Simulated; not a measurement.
# S8Cu4Nb4, r2SCAN: a self-consistent calculation at fixed positions

Program: an electronic-structure code (development build), plane waves with its own PAW datasets. The cell is a known structure type with other elements put in, at an estimated volume. It was generated, and needn't be a real material.

## Input

Lengths are in Å, energies in eV and positions fractional. Keys for the starting density, mixing and convergence are left out.

```yaml
crystal:
  lattice:
    - [3.937512, 0.0, 4.828061]
    - [0.0, 6.86675, 0.0]
    - [-4.357897, 0.0, 4.828061]
  atoms:
    - { symbol: S, position: [0.5877, 0.228, 0.9981] }
    - { symbol: S, position: [0.4123, 0.728, 0.5019] }
    - { symbol: S, position: [0.4123, 0.772, 0.0019] }
    - { symbol: S, position: [0.5877, 0.272, 0.4981] }
    - { symbol: S, position: [0.0858, 0.3822, 0.2204] }
    - { symbol: S, position: [0.9142, 0.8822, 0.2796] }
    - { symbol: S, position: [0.9142, 0.6178, 0.7796] }
    - { symbol: S, position: [0.0858, 0.1178, 0.7204] }
    - { symbol: Cu, position: [0.91, 0.1523, 0.0695] }
    - { symbol: Cu, position: [0.09, 0.6523, 0.4305] }
    - { symbol: Cu, position: [0.09, 0.8477, 0.9305] }
    - { symbol: Cu, position: [0.91, 0.3477, 0.5695] }
    - { symbol: Nb, position: [0.307, 0.0546, 0.3024] }
    - { symbol: Nb, position: [0.693, 0.5546, 0.1976] }
    - { symbol: Nb, position: [0.693, 0.9454, 0.6976] }
    - { symbol: Nb, position: [0.307, 0.4454, 0.8024] }
kpoints:
  mp_grid: { grid: [3, 3, 3], shift: [0.5, 0.5, 0.0] }
magnetization:
  spin_polarized: false
scf:
  occupations: { method: gaussian, width: 0.1299 }
  lower_state_search: "off"
hamiltonian:
  pseudopotentials: { kind: paw }
  xc: r2scan
basis:
  ecutwfc: 500
```

## Result

- Free energy: -52031.9064 eV per cell, -3251.9941 eV per atom (its zero depends on the PAW datasets)
- Energy extrapolated to zero smearing: -52031.8583 eV per cell
- Valence electrons: 176
- k-points at the start of the run: 10
- Spin: not polarised

Electrons near each atom are the smooth valence density's integral over a sphere (radii in Å: S 1.32, Cu 1.40, Nb 1.40). The spheres may overlap, only waves up to 11 Å⁻¹ are summed, and the values aren't ionic charges.

| Atom | Electrons |
|---|---|
| S 1 | 5.47 |
| S 2 | 5.47 |
| S 3 | 5.47 |
| S 4 | 5.47 |
| S 5 | 5.53 |
| S 6 | 5.53 |
| S 7 | 5.53 |
| S 8 | 5.53 |
| Cu 9 | 18.99 |
| Cu 10 | 18.99 |
| Cu 11 | 18.99 |
| Cu 12 | 18.99 |
| Nb 13 | 10.99 |
| Nb 14 | 10.99 |
| Nb 15 | 10.99 |
| Nb 16 | 10.99 |

Long-wave Fourier components of the smooth valence density, as its integral over the cell times exp(-iG·r), in electrons:

| h k l | d, Å | Re | Im |
|---|---|---|---|
| 1 0 0 | 6.158 | 44.6 | 0.00 |
| 0 1 1 | 4.693 | 23.5 | 0.00 |
| 0 1 -1 | 4.693 | 23.5 | 0.00 |
| 1 1 0 | 4.585 | 20.3 | 0.00 |
| 1 -1 0 | 4.585 | -20.3 | 0.00 |
| 1 1 1 | 3.950 | 13.9 | 0.00 |
| 1 -1 1 | 3.950 | 13.9 | 0.00 |
| 1 1 -1 | 3.548 | 40.8 | 0.00 |
| 1 -1 -1 | 3.548 | 40.8 | 0.00 |
| 0 2 0 | 3.433 | -8.13 | 0.00 |
| 0 0 2 | 3.214 | 16.4 | 0.00 |
| 2 0 0 | 3.079 | 14.5 | 0.00 |
| 1 0 2 | 3.045 | 59.1 | 0.00 |
| 0 2 1 | 3.029 | -29.1 | 0.00 |

This state isn't known to be the ground state.
